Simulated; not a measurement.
# As4Pa2, r2SCAN: a self-consistent calculation at fixed positions

Program: an electronic-structure code (development build), plane waves with its own PAW datasets. The cell matches entry 8000223 of the Crystallography Open Database, at 1.002 times its volume per atom.

## Input

Lengths are in Å, energies in eV and positions fractional. Keys for the starting density, mixing and convergence are left out.

```yaml
crystal:
  lattice:
    - [3.970894, 0.0, 0.0]
    - [0.0, 3.970894, 0.0]
    - [0.0, 0.0, 8.132927]
  atoms:
    - { symbol: As, position: [0.0, 0.5, 0.33] }
    - { symbol: As, position: [0.5, 0.0, 0.67] }
    - { symbol: As, position: [0.0, 0.0, 0.0] }
    - { symbol: As, position: [0.5, 0.5, 0.0] }
    - { symbol: Pa, position: [0.0, 0.5, 0.735] }
    - { symbol: Pa, position: [0.5, 0.0, 0.265] }
kpoints:
  mp_grid: { grid: [5, 5, 3], shift: [0.5, 0.5, 0.5] }
magnetization:
  spin_polarized: false
scf:
  occupations: { method: fermi_dirac }
  lower_state_search: "off"
hamiltonian:
  pseudopotentials: { kind: paw }
  xc: r2scan
basis:
  ecutwfc: 500
```

## Result

- Free energy: -46779.3540 eV per cell, -7796.5590 eV per atom (its zero depends on the PAW datasets)
- Energy extrapolated to zero smearing: -46779.3004 eV per cell
- Valence electrons: 86
- k-points at the start of the run: 12
- Spin: not polarised

Electrons near each atom are the smooth valence density's integral over a sphere (radii in Å: As 1.40, Pa 1.40). The spheres may overlap, only waves up to 11 Å⁻¹ are summed, and the values aren't ionic charges.

| Atom | Electrons |
|---|---|
| As 1 | 14.33 |
| As 2 | 14.33 |
| As 3 | 14.24 |
| As 4 | 14.24 |
| Pa 5 | 9.72 |
| Pa 6 | 9.72 |

Long-wave Fourier components of the smooth valence density, as its integral over the cell times exp(-iG·r), in electrons:

| h k l | d, Å | Re | Im |
|---|---|---|---|
| 0 0 1 | 8.133 | 12.5 | 0.00 |
| 0 0 2 | 4.066 | -3.24 | 0.00 |
| 0 1 1 | 3.568 | 0.00 | 7.53 |
| 0 1 -1 | 3.568 | 0.00 | -7.53 |
| 1 0 1 | 3.568 | 0.00 | -7.53 |
| 1 0 -1 | 3.568 | 0.00 | 7.53 |
| 0 1 2 | 2.841 | 0.00 | -15.1 |
| 0 1 -2 | 2.841 | 0.00 | 15.1 |
| 1 0 2 | 2.841 | 0.00 | 15.1 |
| 1 0 -2 | 2.841 | 0.00 | -15.1 |
| 1 1 0 | 2.808 | -8.08 | 0.00 |
| 1 -1 0 | 2.808 | -8.08 | 0.00 |
| 0 0 3 | 2.711 | 39.5 | 0.00 |
| 1 1 1 | 2.654 | 28.0 | 0.00 |

This state isn't known to be the ground state.
